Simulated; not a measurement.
# Li2O6NH3, LDA: a self-consistent calculation at fixed positions

Program: an electronic-structure code (development build), plane waves with its own PAW datasets. The cell is a known structure type with other elements put in, then strained and with its atoms displaced. It was generated, and needn't be a real material.

## Input

Lengths are in Å, energies in eV and positions fractional. Keys for the starting density, mixing and convergence are left out.

```yaml
crystal:
  lattice:
    - [2.94855, 5.231092, 0.111671]
    - [-2.969801, 5.243361, 0.059699]
    - [0.028006, 0.053315, 3.136959]
  atoms:
    - { symbol: Li, position: [0.664999, 0.667382, 0.002566] }
    - { symbol: Li, position: [0.338467, 0.328976, 0.002663] }
    - { symbol: O, position: [0.001443, 0.188725, 0.013545] }
    - { symbol: O, position: [0.191675, 0.811493, 0.010805] }
    - { symbol: O, position: [0.800847, 0.005836, 0.001386] }
    - { symbol: "N", position: [0.005721, 0.003921, 0.985628] }
    - { symbol: O, position: [0.44966, 0.001097, 0.501119] }
    - { symbol: O, position: [0.999588, 0.545782, 0.511951] }
    - { symbol: O, position: [0.543372, 0.452338, 0.488979] }
    - { symbol: H, position: [0.307683, 0.995033, 0.499917] }
    - { symbol: H, position: [0.998624, 0.698335, 0.503032] }
    - { symbol: H, position: [0.694207, 0.300366, 0.497715] }
kpoints:
  mp_grid: { grid: [4, 4, 6], shift: [0.5, 0.5, 0.5] }
magnetization:
  spin_polarized: false
scf:
  occupations: { method: gaussian, width: 0.0113 }
  lower_state_search: "off"
hamiltonian:
  pseudopotentials: { kind: paw }
  xc: lda
basis:
  ecutwfc: 420
```

## Result

- Free energy: -4146.1395 eV per cell, -345.5116 eV per atom (its zero depends on the PAW datasets)
- Energy extrapolated to zero smearing: -4146.1386 eV per cell
- Valence electrons: 50
- k-points at the start of the run: 48
- Spin: not polarised

Electrons near each atom are the smooth valence density's integral over a sphere (radii in Å: Li 1.40, O 0.95, N 1.02, H 0.66). The spheres may overlap, only waves up to 11 Å⁻¹ are summed, and the values aren't ionic charges.

| Atom | Electrons |
|---|---|
| Li 1 | 2.63 |
| Li 2 | 2.65 |
| O 3 | 6.34 |
| O 4 | 6.28 |
| O 5 | 6.01 |
| N 6 | 8.12 |
| O 7 | 5.74 |
| O 8 | 5.69 |
| O 9 | 5.71 |
| H 10 | 1.35 |
| H 11 | 1.20 |
| H 12 | 1.27 |

Long-wave Fourier components of the smooth valence density, as its integral over the cell times exp(-iG·r), in electrons:

| h k l | d, Å | Re | Im |
|---|---|---|---|
| 1 1 0 | 5.235 | 6.07 | -0.24 |
| 0 1 0 | 5.162 | 6.31 | -0.41 |
| 1 0 0 | 5.142 | 5.65 | -0.27 |
| 0 0 1 | 3.135 | 5.02 | -0.45 |
| 1 2 0 | 3.012 | 1.25 | -1.62 |
| 2 1 0 | 3.000 | 0.34 | 0.45 |
| 1 -1 0 | 2.959 | 0.65 | -1.23 |
| 1 1 1 | 2.730 | 11.3 | -1.03 |
| 1 0 1 | 2.716 | 11.3 | 0.47 |
| 0 1 1 | 2.681 | 11.4 | -0.16 |
| 0 1 -1 | 2.679 | 11.9 | -0.17 |
| 1 1 -1 | 2.651 | 11.8 | 0.52 |
| 1 0 -1 | 2.640 | 11.3 | -0.28 |
| 2 2 0 | 2.618 | 9.22 | -0.15 |

This state isn't known to be the ground state.
